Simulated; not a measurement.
# B2Ru3Dy, PBE0: a self-consistent calculation at fixed positions

Program: an electronic-structure code (development build), plane waves with its own PAW datasets. The cell is a known structure type with other elements put in, at an estimated volume. It was generated, and needn't be a real material.

## Input

Lengths are in Å, energies in eV and positions fractional. Keys for the starting density, mixing and convergence are left out.

```yaml
crystal:
  lattice:
    - [2.79567, 4.842242, 0.0]
    - [-2.79567, 4.842242, 0.0]
    - [0.0, 0.0, 3.085618]
  atoms:
    - { symbol: B, position: [0.3333, 0.3334, 0.0] }
    - { symbol: B, position: [0.6666, 0.6667, 0.0] }
    - { symbol: Ru, position: [0.5, 0.5, 0.5], spin: 1.4 }
    - { symbol: Ru, position: [0.5, 0.0, 0.5], spin: -1.4 }
    - { symbol: Ru, position: [0.0, 0.5, 0.5], spin: 1.4 }
    - { symbol: Dy, position: [0.0, 0.0, 0.0], spin: -3.5 }
  symmetry: { detect: false, time_reversal: true }
kpoints:
  mp_grid: { grid: [2, 2, 4], shift: [0, 0, 0] }
magnetization:
  spin_polarized: true
scf:
  occupations: { method: fermi_dirac }
hamiltonian:
  pseudopotentials: { kind: paw }
  xc: pbe0
basis:
  ecutwfc: 420
```

## Result

The hybrid ran on the mesh above. Its free energy and density were then corrected to a 4×4×6 mesh, by adding the change that a PBE run showed between the two meshes.

- Free energy: -28559.3522 eV per cell, -4759.8920 eV per atom (its zero depends on the PAW datasets)
- Valence electrons: 74
- k-points at the start of the run: 12
- Spin: collinear
- Total spin moment of the cell: about -4.0 μB

Electrons near each atom are the smooth valence density's integral over a sphere (radii in Å: B 1.15, Ru 1.40, Dy 1.40). The spheres may overlap, only waves up to 11 Å⁻¹ are summed, and the values aren't ionic charges. The spin moments are the program's own, from other spheres that don't overlap.

| Atom | Electrons | Spin moment, μB |
|---|---|---|
| B 1 | 2.99 | -0.03 |
| B 2 | 2.99 | -0.03 |
| Ru 3 | 15.41 | 0.26 |
| Ru 4 | 15.41 | 0.26 |
| Ru 5 | 15.38 | 0.48 |
| Dy 6 | 17.68 | -5.16 |

Long-wave Fourier components of the smooth valence density, as its integral over the cell times exp(-iG·r), in electrons:

| h k l | d, Å | Re | Im |
|---|---|---|---|
| 0 1 0 | 4.842 | 0.90 | 0.00 |
| 1 0 0 | 4.842 | 0.86 | 0.00 |
| 1 1 0 | 4.842 | 0.91 | 0.00 |
| 0 0 1 | 3.086 | -14.0 | 0.00 |
| 1 -1 0 | 2.796 | 4.94 | 0.00 |
| 1 2 0 | 2.796 | 4.94 | 0.00 |
| 2 1 0 | 2.796 | 4.94 | 0.00 |
| 0 1 1 | 2.602 | 18.3 | 0.00 |
| 0 1 -1 | 2.602 | 18.4 | 0.00 |
| 1 0 1 | 2.602 | 18.4 | 0.00 |
| 1 0 -1 | 2.602 | 18.4 | 0.00 |
| 1 1 1 | 2.602 | 18.3 | 0.00 |
| 1 1 -1 | 2.602 | 18.4 | 0.00 |
| 0 2 0 | 2.421 | 32.4 | 0.00 |

This state isn't known to be the ground state. A hybrid can settle in a wrong state on a partly filled d or f shell, so these values are doubtful.
